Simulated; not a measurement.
# ThBa2Cu2S5, PBE: a self-consistent calculation at fixed positions

Program: an electronic-structure code (development build), plane waves with its own PAW datasets. The cell matches entry 1562707 of the Crystallography Open Database, at 1.048 times its volume per atom.

## Input

Lengths are in Å, energies in eV and positions fractional. Keys for the starting density, mixing and convergence are left out.

```yaml
crystal:
  lattice:
    - [0.0, 4.180553, 0.0]
    - [6.887313, -2.090276, 0.0]
    - [-2.738278, 2.090276, -8.548017]
  atoms:
    - { symbol: Th, position: [0.0, 0.0, 0.0] }
    - { symbol: Ba, position: [0.17549, 0.65858, 0.3076] }
    - { symbol: Ba, position: [0.82451, 0.34142, 0.6924] }
    - { symbol: Cu, position: [0.55513, 0.81054, 0.70028] }
    - { symbol: Cu, position: [0.44487, 0.18946, 0.29972] }
    - { symbol: S, position: [0.14893, 0.9839, 0.68604] }
    - { symbol: S, position: [0.85107, 0.0161, 0.31396] }
    - { symbol: S, position: [0.38445, 0.70392, 0.93502] }
    - { symbol: S, position: [0.61555, 0.29608, 0.06498] }
    - { symbol: S, position: [0.5, 0.5, 0.5] }
kpoints:
  mp_grid: { grid: [5, 3, 2], shift: [0.0, 0.0, 0.0] }
magnetization:
  spin_polarized: false
scf:
  occupations: { method: fermi_dirac }
  lower_state_search: "off"
hamiltonian:
  pseudopotentials: { kind: paw }
  xc: pbe
basis:
  ecutwfc: 420
```

## Result

- Free energy: -42909.1993 eV per cell, -4290.9199 eV per atom (its zero depends on the PAW datasets)
- Energy extrapolated to zero smearing: -42909.1987 eV per cell
- Valence electrons: 100
- k-points at the start of the run: 16
- Spin: not polarised

Electrons near each atom are the smooth valence density's integral over a sphere (radii in Å: Th 1.40, Ba 1.40, Cu 1.40, S 1.32). The spheres may overlap, only waves up to 11 Å⁻¹ are summed, and the values aren't ionic charges.

| Atom | Electrons |
|---|---|
| Th 1 | 8.51 |
| Ba 2 | 7.35 |
| Ba 3 | 7.35 |
| Cu 4 | 18.56 |
| Cu 5 | 18.56 |
| S 6 | 5.39 |
| S 7 | 5.39 |
| S 8 | 5.38 |
| S 9 | 5.38 |
| S 10 | 5.45 |

Long-wave Fourier components of the smooth valence density, as the integral over the cell of the density times exp(-iG·r), in electrons:

| h k l | d, Å | Re | Im |
|---|---|---|---|
| 0 0 1 | 8.548 | -6.86 | 0.00 |
| 0 1 0 | 6.559 | 16.2 | 0.00 |
| 0 1 -1 | 6.196 | 30.6 | 0.00 |
| 0 1 1 | 4.573 | -20.0 | 0.00 |
| 0 0 2 | 4.274 | -24.4 | 0.00 |
| 0 1 -2 | 4.217 | -17.0 | 0.00 |
| 1 -1 1 | 3.961 | -24.8 | 0.00 |
| 1 0 0 | 3.961 | -24.8 | 0.00 |
| 1 0 1 | 3.802 | -0.80 | 0.00 |
| 1 -1 0 | 3.802 | -0.80 | 0.00 |
| 0 2 -1 | 3.432 | 29.3 | 0.00 |
| 1 -1 2 | 3.417 | 20.0 | 0.00 |
| 1 0 -1 | 3.417 | 20.0 | 0.00 |
| 0 2 0 | 3.280 | -16.5 | 0.00 |

This state isn't known to be the ground state.
